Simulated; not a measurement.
# AgI, PBE: a self-consistent calculation at fixed positions

Program: an electronic-structure code (development build), plane waves with its own PAW datasets. The cell is a known structure type with other elements put in, at an estimated volume. It was generated, and needn't be a real material.

## Input

Lengths are in Å, energies in eV and positions fractional. Keys for the starting density, mixing and convergence are left out.

```yaml
crystal:
  lattice:
    - [0.0, 3.161728, 3.161728]
    - [3.161728, 0.0, 3.161728]
    - [3.161728, 3.161728, 0.0]
  atoms:
    - { symbol: Ag, position: [0.0, 0.0, 0.0] }
    - { symbol: I, position: [0.25, 0.25, 0.25] }
kpoints:
  mp_grid: { grid: [5, 5, 5], shift: [0.0, 0.0, 0.0] }
magnetization:
  spin_polarized: false
scf:
  occupations: { method: methfessel_paxton, width: 0.0129 }
  lower_state_search: "off"
hamiltonian:
  pseudopotentials: { kind: paw }
  xc: pbe
basis:
  ecutwfc: 420
```

## Result

- Free energy: -15103.8635 eV per cell, -7551.9318 eV per atom (its zero depends on the PAW datasets)
- Energy extrapolated to zero smearing: -15103.8635 eV per cell
- Valence electrons: 36
- k-points at the start of the run: 10
- Spin: not polarised

Electrons near each atom are the smooth valence density's integral over a sphere (radii in Å: Ag 1.40, I 1.40). The spheres may overlap, only waves up to 11 Å⁻¹ are summed, and the values aren't ionic charges.

| Atom | Electrons |
|---|---|
| Ag 1 | 18.09 |
| I 2 | 15.18 |

Long-wave Fourier components of the smooth valence density, as its integral over the cell times exp(-iG·r), in electrons:

| h k l | d, Å | Re | Im |
|---|---|---|---|
| 0 0 1 | 3.651 | 14.3 | -11.7 |
| 0 1 0 | 3.651 | 14.3 | -11.7 |
| 1 0 0 | 3.651 | 14.3 | -11.7 |
| 1 1 1 | 3.651 | 14.3 | 11.7 |
| 0 1 1 | 3.162 | 2.56 | 0.00 |
| 1 0 1 | 3.162 | 2.56 | 0.00 |
| 1 1 0 | 3.162 | 2.56 | 0.00 |
| 0 1 -1 | 2.236 | 17.1 | 0.00 |
| 1 0 -1 | 2.236 | 17.1 | 0.00 |
| 1 1 2 | 2.236 | 17.1 | 0.00 |
| 1 2 1 | 2.236 | 17.1 | 0.00 |
| 1 -1 0 | 2.236 | 17.1 | 0.00 |
| 2 1 1 | 2.236 | 17.1 | 0.00 |
| 0 1 2 | 1.907 | 7.83 | 6.05 |

This state isn't known to be the ground state.
